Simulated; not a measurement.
# CdSr3Se, BLYP: a self-consistent calculation at fixed positions

Program: an electronic-structure code (development build), plane waves with its own PAW datasets. The cell is a known structure type with other elements put in, at an estimated volume. It was generated, and needn't be a real material.

## Input

Lengths are in Å, energies in eV and positions fractional. Keys for the starting density, mixing and convergence are left out.

```yaml
crystal:
  lattice:
    - [5.350033, 0.0, 0.0]
    - [0.0, 5.350033, 0.0]
    - [0.0, 0.0, 5.350033]
  atoms:
    - { symbol: Cd, position: [0.5, 0.5, 0.5] }
    - { symbol: Sr, position: [0.5, 0.0, 0.0] }
    - { symbol: Sr, position: [0.0, 0.5, 0.0] }
    - { symbol: Sr, position: [0.0, 0.0, 0.5] }
    - { symbol: Se, position: [0.0, 0.0, 0.0] }
kpoints:
  mp_grid: { grid: [4, 4, 4], shift: [0.0, 0.0, 0.0] }
magnetization:
  spin_polarized: false
scf:
  occupations: { method: fermi_dirac }
  lower_state_search: "off"
hamiltonian:
  pseudopotentials: { kind: paw }
  xc: blyp
basis:
  ecutwfc: 420
```

## Result

- Free energy: -24421.8145 eV per cell, -4884.3629 eV per atom (its zero depends on the PAW datasets)
- Energy extrapolated to zero smearing: -24421.7280 eV per cell
- Valence electrons: 66
- k-points at the start of the run: 10
- Spin: not polarised

Electrons near each atom are the smooth valence density's integral over a sphere (radii in Å: Cd 1.40, Sr 1.40, Se 1.40). The spheres may overlap, only waves up to 11 Å⁻¹ are summed, and the values aren't ionic charges.

| Atom | Electrons |
|---|---|
| Cd 1 | 18.72 |
| Sr 2 | 8.20 |
| Sr 3 | 8.20 |
| Sr 4 | 8.20 |
| Se 5 | 15.61 |

Long-wave Fourier components of the smooth valence density, as its integral over the cell times exp(-iG·r), in electrons:

| h k l | d, Å | Re | Im |
|---|---|---|---|
| 0 0 1 | 5.350 | 3.94 | 0.00 |
| 0 1 0 | 5.350 | 3.94 | 0.00 |
| 1 0 0 | 5.350 | 3.94 | 0.00 |
| 0 1 1 | 3.783 | 22.1 | 0.00 |
| 0 1 -1 | 3.783 | 22.1 | 0.00 |
| 1 0 1 | 3.783 | 22.1 | 0.00 |
| 1 0 -1 | 3.783 | 22.1 | 0.00 |
| 1 1 0 | 3.783 | 22.1 | 0.00 |
| 1 -1 0 | 3.783 | 22.1 | 0.00 |
| 1 1 1 | 3.089 | -16.8 | 0.00 |
| 1 1 -1 | 3.089 | -16.8 | 0.00 |
| 1 -1 1 | 3.089 | -16.8 | 0.00 |
| 1 -1 -1 | 3.089 | -16.8 | 0.00 |
| 0 0 2 | 2.675 | 34.6 | 0.00 |

This state isn't known to be the ground state.
